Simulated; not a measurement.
# Ag2InLu, PBE: a self-consistent calculation at fixed positions

Program: an electronic-structure code (development build), plane waves with its own PAW datasets. The cell is a known structure type with other elements put in, at an estimated volume. It was generated, and needn't be a real material.

## Input

Lengths are in Å, energies in eV and positions fractional. Keys for the starting density, mixing and convergence are left out.

```yaml
crystal:
  lattice:
    - [0.0, 3.406873, 3.406873]
    - [3.406873, 0.0, 3.406873]
    - [3.406873, 3.406873, 0.0]
  atoms:
    - { symbol: Ag, position: [0.25, 0.25, 0.25] }
    - { symbol: Ag, position: [0.75, 0.75, 0.75] }
    - { symbol: In, position: [0.0, 0.0, 0.0] }
    - { symbol: Lu, position: [0.5, 0.5, 0.5] }
kpoints:
  mp_grid: { grid: [5, 5, 5], shift: [0.0, 0.0, 0.0] }
magnetization:
  spin_polarized: false
scf:
  occupations: { method: gaussian, width: 0.0972 }
  lower_state_search: "off"
hamiltonian:
  pseudopotentials: { kind: paw }
  xc: pbe
basis:
  ecutwfc: 420
```

## Result

- Free energy: -35512.5757 eV per cell, -8878.1439 eV per atom (its zero depends on the PAW datasets)
- Energy extrapolated to zero smearing: -35512.5709 eV per cell
- Valence electrons: 76
- k-points at the start of the run: 10
- Spin: not polarised

Electrons near each atom are the smooth valence density's integral over a sphere (radii in Å: Ag 1.40, In 1.40, Lu 1.40). The spheres may overlap, only waves up to 11 Å⁻¹ are summed, and the values aren't ionic charges.

| Atom | Electrons |
|---|---|
| Ag 1 | 18.17 |
| Ag 2 | 18.17 |
| In 3 | 11.54 |
| Lu 4 | 22.91 |

Long-wave Fourier components of the smooth valence density, as its integral over the cell times exp(-iG·r), in electrons:

| h k l | d, Å | Re | Im |
|---|---|---|---|
| 0 1 0 | 3.934 | -10.3 | 0.00 |
| 1 0 0 | 3.934 | -10.3 | 0.00 |
| 1 1 1 | 3.934 | -10.3 | 0.00 |
| 0 0 1 | 3.934 | -10.3 | 0.00 |
| 0 1 1 | 3.407 | -0.71 | 0.00 |
| 1 0 1 | 3.407 | -0.71 | 0.00 |
| 1 1 0 | 3.407 | -0.71 | 0.00 |
| 0 1 -1 | 2.409 | 41.6 | 0.00 |
| 1 0 -1 | 2.409 | 41.6 | 0.00 |
| 1 1 2 | 2.409 | 41.6 | 0.00 |
| 1 2 1 | 2.409 | 41.6 | 0.00 |
| 1 -1 0 | 2.409 | 41.6 | 0.00 |
| 2 1 1 | 2.409 | 41.6 | 0.00 |
| 0 1 2 | 2.054 | -8.00 | 0.00 |

This state isn't known to be the ground state.
